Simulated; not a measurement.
# Re3Pd3Gd3, r2SCAN: a self-consistent calculation at fixed positions

Program: an electronic-structure code (development build), plane waves with its own PAW datasets. The cell is a known structure type with other elements put in, at an estimated volume. It was generated, and needn't be a real material.

## Input

Lengths are in Å, energies in eV and positions fractional. Keys for the starting density, mixing and convergence are left out.

```yaml
crystal:
  lattice:
    - [3.61752452, 6.26573281, 0.0]
    - [-3.61752452, 6.26573281, 0.0]
    - [0.0, 0.0, 3.54672028]
  atoms:
    - { symbol: Re, position: [0.245, 0.755, 0.0] }
    - { symbol: Re, position: [0.755, 0.0, 0.0] }
    - { symbol: Re, position: [0.0, 0.245, 0.0] }
    - { symbol: Pd, position: [0.0, 0.0, 0.5] }
    - { symbol: Pd, position: [0.3333, 0.3334, 0.0] }
    - { symbol: Pd, position: [0.6667, 0.6666, 0.0] }
    - { symbol: Gd, position: [0.585, 0.415, 0.5] }
    - { symbol: Gd, position: [0.415, 0.0, 0.5] }
    - { symbol: Gd, position: [0.0, 0.585, 0.5] }
kpoints:
  mp_grid: { grid: [3, 3, 5], shift: [0.0, 0.0, 0.5] }
magnetization:
  spin_polarized: false
scf:
  occupations: { method: fermi_dirac, width: 0.0203 }
  lower_state_search: standard
hamiltonian:
  pseudopotentials: { kind: paw }
  xc: r2scan
basis:
  ecutwfc: 500
```

## Result

- Free energy: -81611.4380 eV per cell, -9067.9376 eV per atom (its zero depends on the PAW datasets)
- Energy extrapolated to zero smearing: -81611.4260 eV per cell
- Valence electrons: 153
- k-points at the start of the run: 23 (the crystal's symmetry wasn't imposed)
- Spin: not polarised

Electrons near each atom are the smooth valence density's integral over a sphere (radii in Å: Re 1.40, Pd 1.40, Gd 1.40). The spheres may overlap, only waves up to 11 Å⁻¹ are summed, and the values aren't ionic charges.

| Atom | Electrons |
|---|---|
| Re 1 | 13.66 |
| Re 2 | 13.66 |
| Re 3 | 13.66 |
| Pd 4 | 18.05 |
| Pd 5 | 17.64 |
| Pd 6 | 17.64 |
| Gd 7 | 16.08 |
| Gd 8 | 16.08 |
| Gd 9 | 16.08 |

Long-wave Fourier components of the smooth valence density, as its integral over the cell times exp(-iG·r), in electrons:

| h k l | d, Å | Re | Im |
|---|---|---|---|
| 0 1 0 | 6.266 | 2.49 | 0.00 |
| 1 0 0 | 6.266 | 2.51 | 0.00 |
| 1 1 0 | 6.266 | 2.51 | 0.00 |
| 1 -1 0 | 3.618 | 15.4 | -4.06 |
| 2 1 0 | 3.618 | 15.4 | 4.06 |
| 1 2 0 | 3.618 | 15.4 | -4.06 |
| 0 0 1 | 3.547 | 6.29 | 0.00 |
| 0 2 0 | 3.133 | 12.8 | 0.00 |
| 2 0 0 | 3.133 | 12.8 | 0.00 |
| 2 2 0 | 3.133 | 12.8 | 0.00 |
| 0 1 1 | 3.087 | -7.02 | 0.00 |
| 0 1 -1 | 3.087 | -7.02 | 0.00 |
| 1 0 1 | 3.087 | -7.01 | 0.00 |
| 1 0 -1 | 3.087 | -7.01 | 0.00 |

This state isn't known to be the ground state.
